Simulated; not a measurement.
# NiGaF6, PBE +U: a self-consistent calculation at fixed positions

Program: an electronic-structure code (development build), plane waves with its own PAW datasets. The cell is a known structure type with other elements put in, then strained and with its atoms displaced. It was generated, and needn't be a real material.

## Input

Lengths are in Å, energies in eV and positions fractional. Keys for the starting density, mixing and convergence are left out.

```yaml
crystal:
  lattice:
    - [2.582688, 4.318397, 0.014624]
    - [-2.512339, 4.277781, -0.050622]
    - [-2.477689, 1.393878, 4.462803]
  atoms:
    - { symbol: Ni, position: [0.523396, 0.992945, 0.541608] }
    - { symbol: Ga, position: [8.8e-05, 0.019369, 0.019852] }
    - { symbol: F, position: [0.409008, 0.589422, 0.217574] }
    - { symbol: F, position: [0.989574, 0.129949, 0.263645] }
    - { symbol: F, position: [0.845513, 0.729064, 0.271694] }
    - { symbol: F, position: [0.58858, 0.434581, 0.760606] }
    - { symbol: F, position: [0.91819, 0.862625, 0.690329] }
    - { symbol: F, position: [0.211013, 0.182721, 0.770193] }
kpoints:
  mp_grid: { grid: [4, 5, 4], shift: [0.0, 0.0, 0.0] }
magnetization:
  spin_polarized: true
scf:
  occupations: { method: fermi_dirac }
hamiltonian:
  pseudopotentials: { kind: paw }
  xc: pbe
  hubbard:
    projectors: all-electron-ortho-atomic
    sites: [{ species: Ni, l: d, u_eff: 6.06 }]
basis:
  ecutwfc: 420
```

## Result

- Free energy: -14467.4851 eV per cell, -1808.4356 eV per atom (its zero depends on the PAW datasets)
- Energy extrapolated to zero smearing: -14467.3982 eV per cell
- Valence electrons: 73
- k-points at the start of the run: 42
- Spin: collinear
- Total spin moment of the cell: about 3.0 μB

Electrons near each atom are the smooth valence density's integral over a sphere (radii in Å: Ni 1.38, Ga 1.40, F 0.96). The spheres may overlap, only waves up to 11 Å⁻¹ are summed, and the values aren't ionic charges. The spin moments are the program's own, from other spheres that don't overlap.

| Atom | Electrons | Spin moment, μB |
|---|---|---|
| Ni 1 | 17.00 | 1.70 |
| Ga 2 | 13.96 | 0.00 |
| F 3 | 6.63 | 0.18 |
| F 4 | 6.82 | 0.12 |
| F 5 | 6.59 | 0.24 |
| F 6 | 6.64 | 0.12 |
| F 7 | 6.65 | 0.22 |
| F 8 | 6.70 | 0.09 |

Eigenvalues of the Hubbard occupation matrices (spin up; spin down):

- Ni 1 3d: 0.99 1.00 1.00 1.00 1.00; 0.06 0.10 0.98 1.00 1.00

Long-wave Fourier components of the smooth valence density, as its integral over the cell times exp(-iG·r), in electrons:

| h k l | d, Å | Re | Im |
|---|---|---|---|
| 0 0 1 | 4.500 | -5.52 | 2.39 |
| 1 0 0 | 4.217 | 1.54 | 4.69 |
| 0 1 1 | 4.109 | 1.03 | 0.65 |
| 1 1 0 | 4.105 | 2.95 | 0.24 |
| 0 1 0 | 3.702 | 23.1 | 0.89 |
| 1 0 -1 | 3.664 | 17.9 | 3.06 |
| 1 1 1 | 3.611 | 21.4 | -12.8 |
| 1 0 1 | 2.704 | 18.2 | -11.4 |
| 1 1 -1 | 2.666 | 23.6 | 2.03 |
| 0 1 2 | 2.633 | 24.5 | -9.04 |
| 1 -1 -1 | 2.547 | 7.61 | 0.98 |
| 2 1 0 | 2.515 | 6.23 | -1.43 |
| 1 2 1 | 2.480 | 7.39 | -12.5 |
| 0 1 -1 | 2.322 | -11.7 | -6.96 |

This state isn't known to be the ground state.
